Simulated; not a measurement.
# TbP, PBE: a self-consistent calculation at fixed positions

Program: an electronic-structure code (development build), plane waves with its own PAW datasets. The cell is a crystal's, with a point defect. It was generated, and needn't be a real material.

## Input

Lengths are in Å, energies in eV and positions fractional. Keys for the starting density, mixing and convergence are left out.

```yaml
crystal:
  lattice:
    - [-0.007386, 2.848796, 2.848182]
    - [2.848093, -0.003197, 2.843992]
    - [2.853074, 2.849589, -0.008178]
  atoms:
    - { symbol: Tb, position: [0.069428, 0.024574, 0.937242] }
    - { symbol: P, position: [0.472984, 0.460893, 0.543195] }
kpoints:
  mp_grid: { grid: [6, 6, 6], shift: [0.0, 0.5, 0.0] }
magnetization:
  spin_polarized: false
scf:
  occupations: { method: fermi_dirac }
  lower_state_search: "off"
hamiltonian:
  pseudopotentials: { kind: paw }
  xc: pbe
basis:
  ecutwfc: 420
```

## Result

- Free energy: -10696.5933 eV per cell, -5348.2967 eV per atom (its zero depends on the PAW datasets)
- Energy extrapolated to zero smearing: -10696.2009 eV per cell
- Valence electrons: 24
- k-points at the start of the run: 108
- Spin: not polarised

Electrons near each atom are the smooth valence density's integral over a sphere (radii in Å: Tb 1.40, P 1.39). The spheres may overlap, only waves up to 11 Å⁻¹ are summed, and the values aren't ionic charges.

| Atom | Electrons |
|---|---|
| Tb 1 | 16.97 |
| P 2 | 4.67 |

Long-wave Fourier components of the smooth valence density, as its integral over the cell times exp(-iG·r), in electrons:

| h k l | d, Å | Re | Im |
|---|---|---|---|
| 0 0 1 | 3.298 | 9.33 | 5.43 |
| 1 0 0 | 3.297 | 9.07 | -5.68 |
| 0 1 0 | 3.291 | 10.1 | -2.48 |
| 1 1 1 | 3.286 | 9.98 | -2.77 |
| 0 1 1 | 2.854 | 12.5 | 2.59 |
| 1 0 1 | 2.851 | 12.8 | -0.64 |
| 1 1 0 | 2.850 | 10.7 | -5.47 |
| 1 0 -1 | 2.021 | 5.52 | -5.60 |
| 1 -1 0 | 2.018 | 7.81 | -2.19 |
| 0 1 -1 | 2.017 | 6.88 | -3.88 |
| 1 1 2 | 2.016 | 7.95 | 1.49 |
| 2 1 1 | 2.014 | 6.53 | -4.47 |
| 1 2 1 | 2.013 | 7.52 | -2.53 |
| 1 -1 -1 | 1.723 | 4.83 | -3.88 |

This state isn't known to be the ground state.
